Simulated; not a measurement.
# O4C5H2Eu2, a composed functional: a self-consistent calculation at fixed positions

Program: an electronic-structure code (development build), plane waves with its own PAW datasets. The cell is a crystal's, with a point defect. It was generated, and needn't be a real material.

## Input

Lengths are in Å, energies in eV and positions fractional. Keys for the starting density, mixing and convergence are left out.

```yaml
crystal:
  lattice:
    - [3.775168, 0.021026, -0.068269]
    - [1.124413, 5.459309, -0.127667]
    - [0.36, 1.707727, 8.339677]
  atoms:
    - { symbol: O, position: [0.894989, 0.816758, 0.717594] }
    - { symbol: O, position: [0.099329, 0.186683, 0.282561] }
    - { symbol: O, position: [0.598595, 0.26279, 0.644912] }
    - { symbol: O, position: [0.415477, 0.721891, 0.354894] }
    - { symbol: C, position: [0.799228, 0.067492, 0.746226] }
    - { symbol: C, position: [0.204495, 0.942605, 0.250534] }
    - { symbol: C, position: [0.913519, 0.106702, 0.936498] }
    - { symbol: C, position: [0.076773, 0.896367, 0.062209] }
    - { symbol: H, position: [0.859325, 0.323702, 0.948876] }
    - { symbol: H, position: [0.139915, 0.677902, 0.052741] }
    - { symbol: Eu, position: [0.447247, 0.677321, 0.61655] }
    - { symbol: Eu, position: [0.542943, 0.326042, 0.372696] }
    - { symbol: C, position: [0.32834, 0.276302, 0.00832] }
kpoints:
  mp_grid: { grid: [5, 4, 2], shift: [0.0, 0.0, 0.5] }
magnetization:
  spin_polarized: false
scf:
  occupations: { method: gaussian, width: 0.2711 }
  lower_state_search: "off"
hamiltonian:
  pseudopotentials: { kind: paw }
  xc: { exchange: { rpbe: 0.13, slater: 0.87 }, correlation: pbe }
basis:
  ecutwfc: 420
```

## Result

- Free energy: -20468.6974 eV per cell, -1574.5152 eV per atom (its zero depends on the PAW datasets)
- Energy extrapolated to zero smearing: -20467.7952 eV per cell
- Valence electrons: 80
- k-points at the start of the run: 20
- Spin: not polarised

Electrons near each atom are the smooth valence density's integral over a sphere (radii in Å: O 0.95, C 1.06, H 0.66, Eu 1.40). The spheres may overlap, only waves up to 11 Å⁻¹ are summed, and the values aren't ionic charges.

| Atom | Electrons |
|---|---|
| O 1 | 5.76 |
| O 2 | 5.80 |
| O 3 | 5.83 |
| O 4 | 5.76 |
| C 5 | 4.43 |
| C 6 | 4.18 |
| C 7 | 3.95 |
| C 8 | 3.92 |
| H 9 | 0.70 |
| H 10 | 0.69 |
| Eu 11 | 15.03 |
| Eu 12 | 15.08 |
| C 13 | 3.06 |

Long-wave Fourier components of the smooth valence density, as its integral over the cell times exp(-iG·r), in electrons:

| h k l | d, Å | Re | Im |
|---|---|---|---|
| 0 0 1 | 8.377 | -19.4 | -0.94 |
| 0 1 0 | 5.364 | 0.43 | -3.48 |
| 0 1 1 | 4.942 | -1.27 | -2.85 |
| 0 0 2 | 4.188 | -8.25 | -0.34 |
| 0 1 -1 | 4.186 | 23.7 | -4.25 |
| 1 0 0 | 3.693 | -16.2 | -2.45 |
| 0 1 2 | 3.636 | 10.7 | -1.85 |
| 1 0 -1 | 3.395 | 32.6 | -2.64 |
| 1 1 0 | 3.386 | 25.3 | 1.98 |
| 1 0 1 | 3.364 | 10.5 | -0.98 |
| 1 1 1 | 3.257 | -17.4 | 1.80 |
| 0 1 -2 | 3.045 | -20.2 | 0.00 |
| 1 1 -1 | 3.033 | -3.62 | 1.59 |
| 0 0 3 | 2.792 | 28.5 | 0.86 |

This state isn't known to be the ground state.
